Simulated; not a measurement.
# Tb6I4Al4, r2SCAN +U: a self-consistent calculation at fixed positions

Program: an electronic-structure code (development build), plane waves with its own PAW datasets. The cell is a known structure type with other elements put in, at an estimated volume. It was generated, and needn't be a real material.

## Input

Lengths are in Å, energies in eV and positions fractional. Keys for the starting density, mixing and convergence are left out.

```yaml
crystal:
  lattice:
    - [0.0, 4.180642, 0.0]
    - [9.562045, -2.090321, 0.0]
    - [-3.35157, 2.090321, -10.194377]
  atoms:
    - { symbol: Tb, position: [0.46514, 0.62301, 0.69273] }
    - { symbol: Tb, position: [0.53486, 0.37699, 0.30727] }
    - { symbol: Tb, position: [0.24647, 0.69014, 0.1972] }
    - { symbol: Tb, position: [0.75353, 0.30986, 0.8028] }
    - { symbol: Tb, position: [0.16911, 0.94808, 0.60986] }
    - { symbol: Tb, position: [0.83089, 0.05192, 0.39014] }
    - { symbol: I, position: [0.85845, 0.65895, 0.94205] }
    - { symbol: I, position: [0.14155, 0.34105, 0.05795] }
    - { symbol: I, position: [0.57512, 0.98194, 0.8317] }
    - { symbol: I, position: [0.42488, 0.01806, 0.1683] }
    - { symbol: Al, position: [0.66024, 0.73568, 0.4152] }
    - { symbol: Al, position: [0.33976, 0.26432, 0.5848] }
    - { symbol: Al, position: [0.07309, 0.61488, 0.4687] }
    - { symbol: Al, position: [0.92691, 0.38512, 0.5313] }
kpoints:
  mp_grid: { grid: [5, 2, 2], shift: [0.0, 0.0, 0.5] }
magnetization:
  spin_polarized: false
scf:
  occupations: { method: methfessel_paxton, width: 0.1377 }
hamiltonian:
  pseudopotentials: { kind: paw }
  xc: r2scan
  hubbard:
    projectors: atomic
    sites: [{ species: Tb, l: f, u: 7.33, j: 0.89 }]
basis:
  ecutwfc: 500
```

## Result

- Free energy: -91997.3657 eV per cell, -6571.2404 eV per atom (its zero depends on the PAW datasets)
- Energy extrapolated to zero smearing: -91997.3654 eV per cell
- Valence electrons: 194
- k-points at the start of the run: 10
- Spin: not polarised

Electrons near each atom are the smooth valence density's integral over a sphere (radii in Å: Tb 1.40, I 1.40, Al 1.40). The spheres may overlap, only waves up to 11 Å⁻¹ are summed, and the values aren't ionic charges.

| Atom | Electrons |
|---|---|
| Tb 1 | 16.61 |
| Tb 2 | 16.61 |
| Tb 3 | 16.60 |
| Tb 4 | 16.60 |
| Tb 5 | 16.65 |
| Tb 6 | 16.65 |
| I 7 | 15.14 |
| I 8 | 15.14 |
| I 9 | 15.18 |
| I 10 | 15.18 |
| Al 11 | 2.18 |
| Al 12 | 2.18 |
| Al 13 | 2.29 |
| Al 14 | 2.29 |

Eigenvalues of the Hubbard occupation matrices (for one spin):

- Tb 1 4f: 0.00 0.00 0.01 1.00 1.00 1.00 1.00
- Tb 2 4f: 0.00 0.00 0.01 1.00 1.00 1.00 1.00
- Tb 3 4f: 0.00 0.00 0.01 1.00 1.00 1.00 1.00
- Tb 4 4f: 0.00 0.00 0.01 1.00 1.00 1.00 1.00
- Tb 5 4f: 0.00 0.00 0.01 1.00 1.00 1.00 1.00
- Tb 6 4f: 0.00 0.00 0.01 1.00 1.00 1.00 1.00

Long-wave Fourier components of the smooth valence density, as its integral over the cell times exp(-iG·r), in electrons:

| h k l | d, Å | Re | Im |
|---|---|---|---|
| 0 0 1 | 10.194 | 7.25 | 0.00 |
| 0 1 0 | 9.084 | 5.32 | 0.00 |
| 0 1 -1 | 8.166 | -8.83 | 0.00 |
| 0 1 1 | 5.925 | -24.6 | 0.00 |
| 0 1 -2 | 5.191 | -16.2 | 0.00 |
| 0 0 2 | 5.097 | -30.0 | 0.00 |
| 0 2 -1 | 4.735 | -20.3 | 0.00 |
| 0 2 0 | 4.542 | 15.0 | 0.00 |
| 0 2 -2 | 4.083 | 0.29 | 0.00 |
| 1 0 0 | 4.050 | -18.4 | 0.00 |
| 1 -1 1 | 4.050 | -18.4 | 0.00 |
| 0 1 2 | 3.950 | 21.3 | 0.00 |
| 1 0 1 | 3.942 | -18.6 | 0.00 |
| 1 -1 0 | 3.942 | -18.6 | 0.00 |

This state isn't known to be the ground state.
